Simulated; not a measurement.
# O4Cu2Sr2, r2SCAN with spin-orbit coupling: a self-consistent calculation at fixed positions

Program: an electronic-structure code (development build), plane waves with its own PAW datasets. The cell is strained, with displaced atoms. It was generated, and needn't be a real material.

## Input

Lengths are in Å, energies in eV and positions fractional. Keys for the starting density, mixing and convergence are left out.

```yaml
crystal:
  lattice:
    - [3.584677, -0.003163, 0.002794]
    - [1.799563, -8.170525, 0.019593]
    - [-0.003038, 0.008661, -3.893939]
  atoms:
    - { symbol: O, position: [0.9237, 0.121491, 0.736986] }
    - { symbol: O, position: [0.023769, 0.897614, 0.240855] }
    - { symbol: O, position: [0.205018, 0.639742, 0.726172] }
    - { symbol: O, position: [0.793183, 0.361494, 0.247934] }
    - { symbol: Cu, position: [0.047104, 0.877401, 0.770677], spin: 1, spin_axis: [-0.00078, 0.00222, -1.0] }
    - { symbol: Cu, position: [0.95873, 0.118033, 0.221401], spin: 1, spin_axis: [-0.00078, 0.00222, -1.0] }
    - { symbol: Sr, position: [0.297925, 0.36398, 0.753615] }
    - { symbol: Sr, position: [0.66998, 0.635217, 0.248718] }
kpoints:
  mp_grid: { grid: [5, 3, 5], shift: [0.5, 0.0, 0.5] }
magnetization:
  noncollinear: true
  spin_orbit: true
scf:
  occupations: { method: methfessel_paxton, width: 0.1379 }
hamiltonian:
  pseudopotentials: { kind: paw_fr }
  xc: r2scan
basis:
  ecutwfc: 500
```

## Result

- Free energy: -22638.7340 eV per cell, -2829.8418 eV per atom (its zero depends on the PAW datasets)
- Energy extrapolated to zero smearing: -22638.7355 eV per cell
- Valence electrons: 82
- k-points at the start of the run: 75
- Spin: spinor wavefunctions
- Total spin moment of the cell: about (0.0, 0.0, -0.4) μB

Electrons near each atom are the smooth valence density's integral over a sphere (radii in Å: O 0.95, Cu 1.40, Sr 1.40). The spheres may overlap, only waves up to 11 Å⁻¹ are summed, and the values aren't ionic charges. The spin moments are the program's own, under a smooth weight round each atom that overlaps its neighbours', so an atom can show some of a neighbour's spin and they needn't add up to the total.

| Atom | Electrons | Spin moment (x, y, z), μB |
|---|---|---|
| O 1 | 5.67 | 0.00, 0.00, -0.06 |
| O 2 | 5.72 | 0.00, 0.00, -0.08 |
| O 3 | 5.72 | 0.00, 0.00, -0.03 |
| O 4 | 5.71 | 0.00, 0.00, -0.01 |
| Cu 5 | 19.10 | 0.00, 0.00, -0.23 |
| Cu 6 | 19.29 | 0.00, 0.00, -0.06 |
| Sr 7 | 8.18 | 0.00, 0.00, 0.00 |
| Sr 8 | 8.18 | 0.00, 0.00, 0.00 |

Long-wave Fourier components of the smooth valence density, as the integral over the cell of the density times exp(-iG·r), in electrons:

| h k l | d, Å | Re | Im |
|---|---|---|---|
| 0 1 0 | 8.169 | 16.3 | -0.16 |
| 0 2 0 | 4.084 | 0.05 | -0.11 |
| 0 0 1 | 3.894 | 4.25 | 0.11 |
| 0 1 -1 | 3.521 | 17.5 | -0.20 |
| 0 1 1 | 3.509 | -10.0 | -1.21 |
| 1 1 0 | 3.503 | 37.1 | 0.37 |
| 1 0 0 | 3.500 | 37.1 | 0.56 |
| 1 2 0 | 2.997 | 13.4 | 1.29 |
| 1 -1 0 | 2.992 | 19.8 | 1.33 |
| 0 2 -1 | 2.825 | 19.6 | 2.62 |
| 0 2 1 | 2.812 | -18.7 | -1.25 |
| 0 3 0 | 2.723 | -7.72 | -0.01 |
| 1 1 -1 | 2.607 | 26.3 | -0.36 |
| 1 0 -1 | 2.604 | -16.1 | 0.18 |

This state isn't known to be the ground state.
